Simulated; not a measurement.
# YbSe, a composed functional: a self-consistent calculation at fixed positions

Program: an electronic-structure code (development build), plane waves with its own PAW datasets. The cell is a known structure type with other elements put in, then strained and with its atoms displaced. It was generated, and needn't be a real material.

## Input

Lengths are in Å, energies in eV and positions fractional. Keys for the starting density, mixing and convergence are left out.

```yaml
crystal:
  lattice:
    - [-0.041382, 2.984799, 2.989795]
    - [2.921877, -0.025401, 2.973814]
    - [2.954749, 3.00169, -0.058273]
  atoms:
    - { symbol: Yb, position: [0.53491, 0.493599, 0.461247] }
    - { symbol: Se, position: [0.993256, 0.989883, 0.053443] }
kpoints:
  mp_grid: { grid: [5, 5, 5], shift: [0.0, 0.5, 0.5] }
magnetization:
  spin_polarized: false
scf:
  occupations: { method: fermi_dirac }
  lower_state_search: standard
hamiltonian:
  pseudopotentials: { kind: paw }
  xc: { exchange: r2scan, correlation: pbe }
basis:
  ecutwfc: 500
```

## Result

- Free energy: -19285.6247 eV per cell, -9642.8123 eV per atom (its zero depends on the PAW datasets)
- Energy extrapolated to zero smearing: -19285.6090 eV per cell
- Valence electrons: 40
- k-points at the start of the run: 63
- Spin: not polarised

Electrons near each atom are the smooth valence density's integral over a sphere (radii in Å: Yb 1.40, Se 1.40). The spheres may overlap, only waves up to 11 Å⁻¹ are summed, and the values aren't ionic charges.

| Atom | Electrons |
|---|---|
| Yb 1 | 22.05 |
| Se 2 | 15.24 |

Long-wave Fourier components of the smooth valence density, as its integral over the cell times exp(-iG·r), in electrons:

| h k l | d, Å | Re | Im |
|---|---|---|---|
| 0 0 1 | 3.496 | -6.01 | -8.31 |
| 1 0 0 | 3.470 | -5.42 | 4.40 |
| 0 1 0 | 3.445 | -5.83 | 0.05 |
| 1 1 1 | 3.406 | -6.09 | -3.86 |
| 1 1 0 | 3.010 | 27.2 | -1.78 |
| 1 0 1 | 3.006 | 27.0 | -2.78 |
| 0 1 1 | 2.958 | 26.2 | 1.65 |
| 0 1 -1 | 2.142 | 20.2 | 0.63 |
| 1 0 -1 | 2.137 | 19.1 | -2.68 |
| 2 1 1 | 2.112 | 20.6 | -3.48 |
| 1 -1 0 | 2.112 | 20.4 | -3.42 |
| 1 1 2 | 2.105 | 18.9 | -0.53 |
| 1 2 1 | 2.084 | 20.4 | -0.03 |
| 1 1 -1 | 1.831 | -3.59 | 7.47 |

This state isn't known to be the ground state.
